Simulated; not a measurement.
# CaAgSi, PBE: a self-consistent calculation at fixed positions

Program: an electronic-structure code (development build), plane waves with its own PAW datasets. The cell is a known structure type with other elements put in, at an estimated volume. It was generated, and needn't be a real material.

## Input

Lengths are in Å, energies in eV and positions fractional. Keys for the starting density, mixing and convergence are left out.

```yaml
crystal:
  lattice:
    - [0.0, 3.214455, 3.214455]
    - [3.214455, 0.0, 3.214455]
    - [3.214455, 3.214455, 0.0]
  atoms:
    - { symbol: Ca, position: [0.0, 0.0, 0.0] }
    - { symbol: Ag, position: [0.25, 0.25, 0.25] }
    - { symbol: Si, position: [0.5, 0.5, 0.5] }
kpoints:
  mp_grid: { grid: [5, 5, 5], shift: [0.0, 0.0, 0.0] }
magnetization:
  spin_polarized: false
scf:
  occupations: { method: fermi_dirac }
  lower_state_search: "off"
hamiltonian:
  pseudopotentials: { kind: paw }
  xc: pbe
basis:
  ecutwfc: 420
```

## Result

- Free energy: -10043.5483 eV per cell, -3347.8494 eV per atom (its zero depends on the PAW datasets)
- Energy extrapolated to zero smearing: -10043.5163 eV per cell
- Valence electrons: 33
- k-points at the start of the run: 10
- Spin: not polarised

Electrons near each atom are the smooth valence density's integral over a sphere (radii in Å: Ca 1.40, Ag 1.40, Si 1.40). The spheres may overlap, only waves up to 11 Å⁻¹ are summed, and the values aren't ionic charges.

| Atom | Electrons |
|---|---|
| Ca 1 | 8.58 |
| Ag 2 | 18.23 |
| Si 3 | 3.08 |

Long-wave Fourier components of the smooth valence density, as the integral over the cell of the density times exp(-iG·r), in electrons:

| h k l | d, Å | Re | Im |
|---|---|---|---|
| 0 1 0 | 3.712 | 4.82 | -14.4 |
| 1 0 0 | 3.712 | 4.82 | -14.4 |
| 0 0 1 | 3.712 | 4.82 | -14.4 |
| 1 1 1 | 3.712 | 4.82 | 14.4 |
| 1 1 0 | 3.215 | -6.04 | 0.00 |
| 0 1 1 | 3.215 | -6.04 | 0.00 |
| 1 0 1 | 3.215 | -6.04 | 0.00 |
| 1 -1 0 | 2.273 | 14.2 | 0.00 |
| 0 1 -1 | 2.273 | 14.2 | 0.00 |
| 1 0 -1 | 2.273 | 14.2 | 0.00 |
| 1 2 1 | 2.273 | 14.2 | 0.00 |
| 2 1 1 | 2.273 | 14.2 | 0.00 |
| 1 1 2 | 2.273 | 14.2 | 0.00 |
| 1 -1 1 | 1.938 | 3.49 | -7.90 |

This state isn't known to be the ground state.
